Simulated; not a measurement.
# Pd3NiPb2Bi2, a composed functional: a self-consistent calculation at fixed positions

Program: an electronic-structure code (development build), plane waves with its own PAW datasets. The cell is a crystal's, with a point defect. It was generated, and needn't be a real material.

## Input

Lengths are in Å, energies in eV and positions fractional. Keys for the starting density, mixing and convergence are left out.

```yaml
crystal:
  lattice:
    - [3.572367, 4.345095, -0.049698]
    - [3.624743, -4.38838, 0.110577]
    - [-1.798116, 0.108336, -5.226251]
  atoms:
    - { symbol: Pd, position: [0.958099, 0.954235, 0.448274] }
    - { symbol: Ni, position: [0.564886, 0.568289, 0.491777] }
    - { symbol: Pd, position: [0.133381, 0.627716, 0.077204] }
    - { symbol: Pd, position: [0.66293, 0.205655, 0.139995] }
    - { symbol: Pb, position: [0.1259, 0.110958, 0.009217] }
    - { symbol: Pb, position: [0.613551, 0.620434, 0.988062] }
    - { symbol: Bi, position: [0.52655, 0.087188, 0.589482] }
    - { symbol: Bi, position: [0.073703, 0.501305, 0.554651] }
kpoints:
  mp_grid: { grid: [4, 4, 4], shift: [0.5, 0.0, 0.0] }
magnetization:
  spin_polarized: false
scf:
  occupations: { method: fermi_dirac }
  lower_state_search: "off"
hamiltonian:
  pseudopotentials: { kind: paw }
  xc: { exchange: { pbe: 0.27, rpbe: 0.73 }, correlation: lda }
basis:
  ecutwfc: 420
```

## Result

- Free energy: -76005.9209 eV per cell, -9500.7401 eV per atom (its zero depends on the PAW datasets)
- Energy extrapolated to zero smearing: -76005.8565 eV per cell
- Valence electrons: 130
- k-points at the start of the run: 32
- Spin: not polarised

Electrons near each atom are the smooth valence density's integral over a sphere (radii in Å: Pd 1.40, Ni 1.38, Pb 1.40, Bi 1.40). The spheres may overlap, only waves up to 11 Å⁻¹ are summed, and the values aren't ionic charges.

| Atom | Electrons |
|---|---|
| Pd 1 | 17.35 |
| Ni 2 | 17.50 |
| Pd 3 | 17.38 |
| Pd 4 | 17.41 |
| Pb 5 | 12.09 |
| Pb 6 | 12.18 |
| Bi 7 | 12.88 |
| Bi 8 | 12.92 |

Long-wave Fourier components of the smooth valence density, as its integral over the cell times exp(-iG·r), in electrons:

| h k l | d, Å | Re | Im |
|---|---|---|---|
| 1 0 0 | 5.359 | 0.65 | 8.29 |
| 0 1 0 | 5.355 | -7.80 | 1.86 |
| 0 0 1 | 5.208 | -6.40 | -14.5 |
| 0 1 -1 | 4.417 | -0.48 | -3.15 |
| 1 -1 0 | 4.364 | 2.14 | -3.15 |
| 1 0 -1 | 4.285 | -1.53 | -3.18 |
| 1 1 -1 | 3.409 | -9.38 | 13.5 |
| 1 -1 1 | 3.408 | -16.6 | 0.60 |
| 1 1 0 | 3.393 | 17.0 | 11.2 |
| 1 0 1 | 3.354 | 9.45 | -13.1 |
| 0 1 1 | 3.293 | -3.76 | -6.45 |
| 1 -1 -1 | 3.286 | -12.4 | -6.68 |
| 0 2 -1 | 2.718 | -26.6 | -24.7 |
| 2 0 0 | 2.680 | 23.6 | -45.0 |

This state isn't known to be the ground state.
